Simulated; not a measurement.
# O8Cr2Fe2P2, PBE: a self-consistent calculation at fixed positions

Program: an electronic-structure code (development build), plane waves with its own PAW datasets. The cell is a known structure type with other elements put in, then strained and with its atoms displaced. It was generated, and needn't be a real material.

## Input

Lengths are in Å, energies in eV and positions fractional. Keys for the starting density, mixing and convergence are left out.

```yaml
crystal:
  lattice:
    - [2.808474, 4.197978, 0.012775]
    - [2.78697, -4.183594, -0.003627]
    - [-0.0102, -0.012234, -6.249656]
  atoms:
    - { symbol: O, position: [0.68185, 0.768323, 0.755461] }
    - { symbol: O, position: [0.274081, 0.232227, 0.237152] }
    - { symbol: O, position: [0.760475, 0.698038, 0.262651] }
    - { symbol: O, position: [0.245349, 0.315674, 0.737908] }
    - { symbol: Cr, position: [0.666842, 0.334423, 0.738117] }
    - { symbol: Cr, position: [0.333128, 0.689833, 0.265237] }
    - { symbol: Fe, position: [0.013563, 0.990548, 0.006974] }
    - { symbol: Fe, position: [0.998054, 0.998119, 0.497506] }
    - { symbol: P, position: [0.351076, 0.650869, 0.750978] }
    - { symbol: P, position: [0.656017, 0.352001, 0.238123] }
    - { symbol: O, position: [0.234885, 0.750693, 0.957151] }
    - { symbol: O, position: [0.776565, 0.255266, 0.451312] }
    - { symbol: O, position: [0.722986, 0.22549, 0.036467] }
    - { symbol: O, position: [0.244515, 0.746118, 0.547148] }
kpoints:
  mp_grid: { grid: [4, 4, 3], shift: [0.0, 0.5, 0.5] }
magnetization:
  spin_polarized: false
scf:
  occupations: { method: fermi_dirac }
  lower_state_search: "off"
hamiltonian:
  pseudopotentials: { kind: paw }
  xc: pbe
basis:
  ecutwfc: 420
```

## Result

- Free energy: -21758.4305 eV per cell, -1554.1736 eV per atom (its zero depends on the PAW datasets)
- Energy extrapolated to zero smearing: -21758.0590 eV per cell
- Valence electrons: 118
- k-points at the start of the run: 24
- Spin: not polarised

Electrons near each atom are the smooth valence density's integral over a sphere (radii in Å: O 0.95, Cr 1.40, Fe 1.40, P 1.39). The spheres may overlap, only waves up to 11 Å⁻¹ are summed, and the values aren't ionic charges.

| Atom | Electrons |
|---|---|
| O 1 | 5.88 |
| O 2 | 5.68 |
| O 3 | 5.80 |
| O 4 | 5.87 |
| Cr 5 | 13.51 |
| Cr 6 | 13.57 |
| Fe 7 | 15.66 |
| Fe 8 | 15.61 |
| P 9 | 9.56 |
| P 10 | 8.29 |
| O 11 | 5.89 |
| O 12 | 5.85 |
| O 13 | 5.92 |
| O 14 | 5.97 |

Long-wave Fourier components of the smooth valence density, as its integral over the cell times exp(-iG·r), in electrons:

| h k l | d, Å | Re | Im |
|---|---|---|---|
| 0 0 1 | 6.250 | -1.91 | -0.66 |
| 1 0 0 | 4.665 | 10.5 | -1.53 |
| 0 1 0 | 4.643 | 11.6 | 2.00 |
| 1 -1 0 | 4.191 | 10.4 | -1.23 |
| 1 0 -1 | 3.747 | 8.01 | 1.15 |
| 1 0 1 | 3.729 | -9.45 | -3.36 |
| 0 1 -1 | 3.728 | -7.17 | 2.68 |
| 0 1 1 | 3.726 | 11.2 | -2.75 |
| 1 -1 -1 | 3.487 | -5.26 | -3.04 |
| 1 -1 1 | 3.474 | 6.14 | -3.29 |
| 0 0 2 | 3.125 | -1.39 | -0.50 |
| 1 1 0 | 2.798 | 42.6 | -0.96 |
| 1 0 -2 | 2.602 | 33.1 | -0.67 |
| 0 1 -2 | 2.593 | 35.8 | 0.72 |

This state isn't known to be the ground state.
